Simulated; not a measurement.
# Br3ClS4, r2SCAN: a self-consistent calculation at fixed positions

Program: an electronic-structure code (development build), plane waves with its own PAW datasets. The cell is a crystal's, with a point defect. It was generated, and needn't be a real material.

## Input

Lengths are in Å, energies in eV and positions fractional. Keys for the starting density, mixing and convergence are left out.

```yaml
crystal:
  lattice:
    - [-13.499547, -0.13566, -0.153009]
    - [-0.004386, -3.470267, 2.716576]
    - [0.063877, 3.429893, 2.664323]
  atoms:
    - { symbol: Br, position: [0.837748, 0.924608, 0.027076] }
    - { symbol: Cl, position: [0.154536, 0.023954, 0.925791] }
    - { symbol: Br, position: [0.661792, 0.46698, 0.566501] }
    - { symbol: Br, position: [0.335463, 0.568584, 0.448297] }
    - { symbol: S, position: [0.951347, 0.200854, 0.403504] }
    - { symbol: S, position: [0.044062, 0.436876, 0.204849] }
    - { symbol: S, position: [0.540852, 0.68546, 0.890699] }
    - { symbol: S, position: [0.439205, 0.866027, 0.649776] }
kpoints:
  mp_grid: { grid: [2, 4, 4], shift: [0.0, 0.5, 0.5] }
magnetization:
  spin_polarized: false
scf:
  occupations: { method: fermi_dirac }
  lower_state_search: "off"
hamiltonian:
  pseudopotentials: { kind: paw }
  xc: r2scan
basis:
  ecutwfc: 500
```

## Result

- Free energy: -13084.9078 eV per cell, -1635.6135 eV per atom (its zero depends on the PAW datasets)
- Energy extrapolated to zero smearing: -13084.9048 eV per cell
- Valence electrons: 52
- k-points at the start of the run: 16
- Spin: not polarised

Electrons near each atom are the smooth valence density's integral over a sphere (radii in Å: Br 1.40, Cl 1.28, S 1.32). The spheres may overlap, only waves up to 11 Å⁻¹ are summed, and the values aren't ionic charges.

| Atom | Electrons |
|---|---|
| Br 1 | 6.00 |
| Cl 2 | 6.05 |
| Br 3 | 6.07 |
| Br 4 | 6.38 |
| S 5 | 5.33 |
| S 6 | 5.22 |
| S 7 | 5.44 |
| S 8 | 5.80 |

Long-wave Fourier components of the smooth valence density, as its integral over the cell times exp(-iG·r), in electrons:

| h k l | d, Å | Re | Im |
|---|---|---|---|
| 1 0 0 | 13.495 | 0.47 | -0.47 |
| 2 0 0 | 6.747 | 6.06 | 0.56 |
| 3 0 0 | 4.498 | 0.18 | -1.17 |
| 0 1 0 | 4.274 | -0.72 | 3.48 |
| 0 0 1 | 4.211 | -0.72 | 1.66 |
| 1 -1 0 | 4.081 | 4.87 | 9.32 |
| 1 1 0 | 4.068 | 6.52 | -11.2 |
| 1 0 -1 | 4.054 | 6.01 | 10.2 |
| 1 0 1 | 3.986 | 5.92 | -8.99 |
| 2 0 -1 | 3.621 | -3.82 | -3.79 |
| 2 -1 0 | 3.620 | 2.16 | 3.52 |
| 2 1 0 | 3.602 | -4.38 | 3.18 |
| 2 0 1 | 3.525 | 2.82 | -5.51 |
| 0 1 -1 | 3.449 | 14.2 | -0.80 |

This state isn't known to be the ground state.
